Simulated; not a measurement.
# Pr2O2Br2, r2SCAN: a self-consistent calculation at fixed positions

Program: an electronic-structure code (development build), plane waves with its own PAW datasets. The cell is strained, with displaced atoms. It was generated, and needn't be a real material.

## Input

Lengths are in Å, energies in eV and positions fractional. Keys for the starting density, mixing and convergence are left out.

```yaml
crystal:
  lattice:
    - [4.180658, -0.04343, 0.106425]
    - [-0.04343, 4.078205, 0.027016]
    - [0.195388, 0.049599, 7.46551]
  atoms:
    - { symbol: Pr, position: [0.260923, 0.243142, 0.154354] }
    - { symbol: Pr, position: [0.767279, 0.752532, 0.824805] }
    - { symbol: O, position: [0.753626, 0.239493, 0.998498] }
    - { symbol: O, position: [0.242676, 0.746717, 0.997737] }
    - { symbol: Br, position: [0.260596, 0.254729, 0.632574] }
    - { symbol: Br, position: [0.748877, 0.757834, 0.365403] }
kpoints:
  mp_grid: { grid: [4, 5, 3], shift: [0.5, 0.0, 0.0] }
magnetization:
  spin_polarized: false
scf:
  occupations: { method: gaussian, width: 0.0764 }
  lower_state_search: standard
hamiltonian:
  pseudopotentials: { kind: paw }
  xc: r2scan
basis:
  ecutwfc: 500
```

## Result

- Free energy: -20630.5733 eV per cell, -3438.4289 eV per atom (its zero depends on the PAW datasets)
- Energy extrapolated to zero smearing: -20630.5106 eV per cell
- Valence electrons: 52
- k-points at the start of the run: 30
- Spin: not polarised

Electrons near each atom are the smooth valence density's integral over a sphere (radii in Å: Pr 1.40, O 0.95, Br 1.40). The spheres may overlap, only waves up to 11 Å⁻¹ are summed, and the values aren't ionic charges.

| Atom | Electrons |
|---|---|
| Pr 1 | 10.36 |
| Pr 2 | 10.32 |
| O 3 | 5.70 |
| O 4 | 5.70 |
| Br 5 | 6.15 |
| Br 6 | 6.14 |

Long-wave Fourier components of the smooth valence density, as its integral over the cell times exp(-iG·r), in electrons:

| h k l | d, Å | Re | Im |
|---|---|---|---|
| 0 0 1 | 7.458 | 14.7 | 0.81 |
| 1 0 0 | 4.176 | 0.35 | 0.00 |
| 0 1 0 | 4.077 | 0.79 | 0.03 |
| 0 0 2 | 3.729 | 2.55 | -0.66 |
| 1 0 1 | 3.727 | -5.70 | 0.14 |
| 0 1 1 | 3.599 | -5.82 | -1.12 |
| 1 0 -1 | 3.566 | 6.66 | -1.65 |
| 0 1 -1 | 3.557 | 6.54 | -0.35 |
| 1 -1 0 | 2.949 | 7.42 | -0.77 |
| 1 1 0 | 2.886 | -6.97 | 1.65 |
| 1 0 2 | 2.856 | -14.2 | -0.30 |
| 0 1 2 | 2.771 | -13.6 | -1.13 |
| 1 -1 1 | 2.768 | -6.74 | -0.05 |
| 1 1 1 | 2.734 | 6.25 | 0.42 |

This state isn't known to be the ground state.
